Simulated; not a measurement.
# VZn3F12K4, r2SCAN: a self-consistent calculation at fixed positions

Program: an electronic-structure code (development build), plane waves with its own PAW datasets. The cell is a crystal's, with a point defect. It was generated, and needn't be a real material.

## Input

Lengths are in Å, energies in eV and positions fractional. Keys for the starting density, mixing and convergence are left out.

```yaml
crystal:
  lattice:
    - [4.02131161, 4.02131161, 0.0]
    - [-4.02131161, 4.02131161, 0.0]
    - [0.0, 0.0, 8.04262322]
  atoms:
    - { symbol: V, position: [0.0, 0.0, 0.0], spin: 3.0 }
    - { symbol: Zn, position: [0.0, 0.0, 0.5] }
    - { symbol: Zn, position: [0.5, 0.5, 0.0] }
    - { symbol: Zn, position: [0.5, 0.5, 0.5] }
    - { symbol: F, position: [0.25, 0.75, 0.0] }
    - { symbol: F, position: [0.25, 0.75, 0.5] }
    - { symbol: F, position: [0.75, 0.25, 0.0] }
    - { symbol: F, position: [0.75, 0.25, 0.5] }
    - { symbol: F, position: [0.25, 0.25, 0.0] }
    - { symbol: F, position: [0.25, 0.25, 0.5] }
    - { symbol: F, position: [0.75, 0.75, 0.0] }
    - { symbol: F, position: [0.75, 0.75, 0.5] }
    - { symbol: F, position: [0.0, 0.0, 0.25] }
    - { symbol: F, position: [0.0, 0.0, 0.75] }
    - { symbol: F, position: [0.5, 0.5, 0.25] }
    - { symbol: F, position: [0.5, 0.5, 0.75] }
    - { symbol: K, position: [0.5, 0.0, 0.25] }
    - { symbol: K, position: [0.5, 0.0, 0.75] }
    - { symbol: K, position: [0.0, 0.5, 0.25] }
    - { symbol: K, position: [0.0, 0.5, 0.75] }
kpoints:
  mp_grid: { grid: [3, 3, 3], shift: [0.0, 0.0, 0.0] }
magnetization:
  spin_polarized: true
scf:
  occupations: { method: fermi_dirac }
hamiltonian:
  pseudopotentials: { kind: paw }
  xc: r2scan
basis:
  ecutwfc: 500
```

## Result

- Free energy: -28804.1250 eV per cell, -1440.2063 eV per atom (its zero depends on the PAW datasets)
- Energy extrapolated to zero smearing: -28804.1217 eV per cell
- Valence electrons: 169
- k-points at the start of the run: 6
- Spin: collinear
- Total spin moment of the cell: about 3.0 μB

Electrons near each atom are the smooth valence density's integral over a sphere (radii in Å: V 1.40, Zn 1.40, F 0.96, K 1.40). The spheres may overlap, only waves up to 11 Å⁻¹ are summed, and the values aren't ionic charges. The spin moments are the program's own, from other spheres that don't overlap.

| Atom | Electrons | Spin moment, μB |
|---|---|---|
| V 1 | 12.65 | 2.19 |
| Zn 2 | 11.66 | 0.00 |
| Zn 3 | 11.68 | 0.00 |
| Zn 4 | 11.67 | 0.00 |
| F 5 | 6.79 | 0.02 |
| F 6 | 6.77 | 0.00 |
| F 7 | 6.79 | 0.02 |
| F 8 | 6.77 | 0.00 |
| F 9 | 6.79 | 0.02 |
| F 10 | 6.77 | 0.00 |
| F 11 | 6.79 | 0.02 |
| F 12 | 6.77 | 0.00 |
| F 13 | 6.79 | 0.02 |
| F 14 | 6.79 | 0.02 |
| F 15 | 6.77 | 0.00 |
| F 16 | 6.77 | 0.00 |
| K 17 | 7.80 | 0.00 |
| K 18 | 7.80 | 0.00 |
| K 19 | 7.80 | 0.00 |
| K 20 | 7.80 | 0.00 |

Long-wave Fourier components of the smooth valence density, as its integral over the cell times exp(-iG·r), in electrons:

| h k l | d, Å | Re | Im |
|---|---|---|---|
| 0 0 1 | 8.043 | 0.82 | 0.00 |
| 0 1 0 | 5.687 | 0.66 | 0.00 |
| 1 0 0 | 5.687 | 0.66 | 0.00 |
| 0 1 1 | 4.643 | 0.52 | 0.00 |
| 0 1 -1 | 4.643 | 0.52 | 0.00 |
| 1 0 1 | 4.643 | 0.52 | 0.00 |
| 1 0 -1 | 4.643 | 0.52 | 0.00 |
| 0 0 2 | 4.021 | 38.1 | 0.00 |
| 1 1 0 | 4.021 | 38.1 | 0.00 |
| 1 -1 0 | 4.021 | 38.1 | 0.00 |
| 1 1 1 | 3.597 | 0.27 | 0.00 |
| 1 1 -1 | 3.597 | 0.27 | 0.00 |
| 1 -1 1 | 3.597 | 0.27 | 0.00 |
| 1 -1 -1 | 3.597 | 0.27 | 0.00 |

This state isn't known to be the ground state.
